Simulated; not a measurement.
# K4P4Na2Pb2, r2SCAN: a self-consistent calculation at fixed positions

Program: an electronic-structure code (development build), plane waves with its own PAW datasets. The cell is a known structure type with other elements put in, at an estimated volume, with no exact symmetry. It was generated, and needn't be a real material.

## Input

Lengths are in Å, energies in eV and positions fractional. Keys for the starting density, mixing and convergence are left out.

```yaml
crystal:
  lattice:
    - [0.04134127, 0.01311407, 6.8017498]
    - [6.90354658, 0.01059689, 0.04147507]
    - [3.44297423, 7.72986784, -3.3653995]
  atoms:
    - { symbol: K, position: [0.845146, 0.375309, 0.64885] }
    - { symbol: K, position: [0.200494, 0.573678, 0.375511] }
    - { symbol: K, position: [0.670236, 0.071352, 0.336985] }
    - { symbol: K, position: [0.307848, 0.960623, 0.63145] }
    - { symbol: P, position: [0.588507, 0.602371, 0.187846] }
    - { symbol: P, position: [0.408677, 0.40051, 0.795233] }
    - { symbol: P, position: [0.896495, 0.805803, 0.802734] }
    - { symbol: P, position: [0.108077, 0.205081, 0.192051] }
    - { symbol: Na, position: [0.243411, 0.012375, 0.007407] }
    - { symbol: Na, position: [0.736852, 0.009869, 0.01296] }
    - { symbol: Pb, position: [0.761216, 0.52375, 0.002201] }
    - { symbol: Pb, position: [0.31373, 0.504673, 0.02649] }
kpoints:
  mp_grid: { grid: [3, 3, 3], shift: [0.0, 0.0, 0.0] }
magnetization:
  spin_polarized: false
scf:
  occupations: { method: fermi_dirac, width: 0.0104 }
  lower_state_search: "off"
hamiltonian:
  pseudopotentials: { kind: paw }
  xc: r2scan
basis:
  ecutwfc: 500
```

## Result

- Free energy: -36027.7534 eV per cell, -3002.3128 eV per atom (its zero depends on the PAW datasets)
- Energy extrapolated to zero smearing: -36027.7511 eV per cell
- Valence electrons: 102
- k-points at the start of the run: 14
- Spin: not polarised

Electrons near each atom are the smooth valence density's integral over a sphere (radii in Å: K 1.40, P 1.39, Na 1.40, Pb 1.40). The spheres may overlap, only waves up to 11 Å⁻¹ are summed, and the values aren't ionic charges.

| Atom | Electrons |
|---|---|
| K 1 | 7.81 |
| K 2 | 7.83 |
| K 3 | 7.83 |
| K 4 | 7.82 |
| P 5 | 4.78 |
| P 6 | 4.31 |
| P 7 | 4.31 |
| P 8 | 4.34 |
| Na 9 | 8.28 |
| Na 10 | 8.27 |
| Pb 11 | 12.17 |
| Pb 12 | 12.30 |

Long-wave Fourier components of the smooth valence density, as its integral over the cell times exp(-iG·r), in electrons:

| h k l | d, Å | Re | Im |
|---|---|---|---|
| 0 0 1 | 7.731 | 27.7 | -3.14 |
| 0 1 1 | 6.311 | -9.30 | 3.42 |
| 0 1 0 | 6.296 | -9.33 | -2.50 |
| 1 0 0 | 6.234 | -4.26 | -0.71 |
| 1 0 -1 | 6.217 | -3.23 | 0.15 |
| 1 1 0 | 4.874 | 2.99 | -0.52 |
| 1 -1 -1 | 4.816 | 3.79 | -1.14 |
| 0 1 2 | 4.136 | -7.88 | 2.93 |
| 1 1 1 | 4.132 | 10.7 | -1.18 |
| 0 1 -1 | 4.124 | -5.69 | 0.84 |
| 1 0 1 | 4.115 | -4.73 | 6.30 |
| 1 1 -1 | 4.114 | -9.10 | -0.55 |
| 1 0 -2 | 4.100 | -0.04 | -1.99 |
| 1 -1 0 | 4.089 | -3.93 | 1.36 |

This state isn't known to be the ground state.
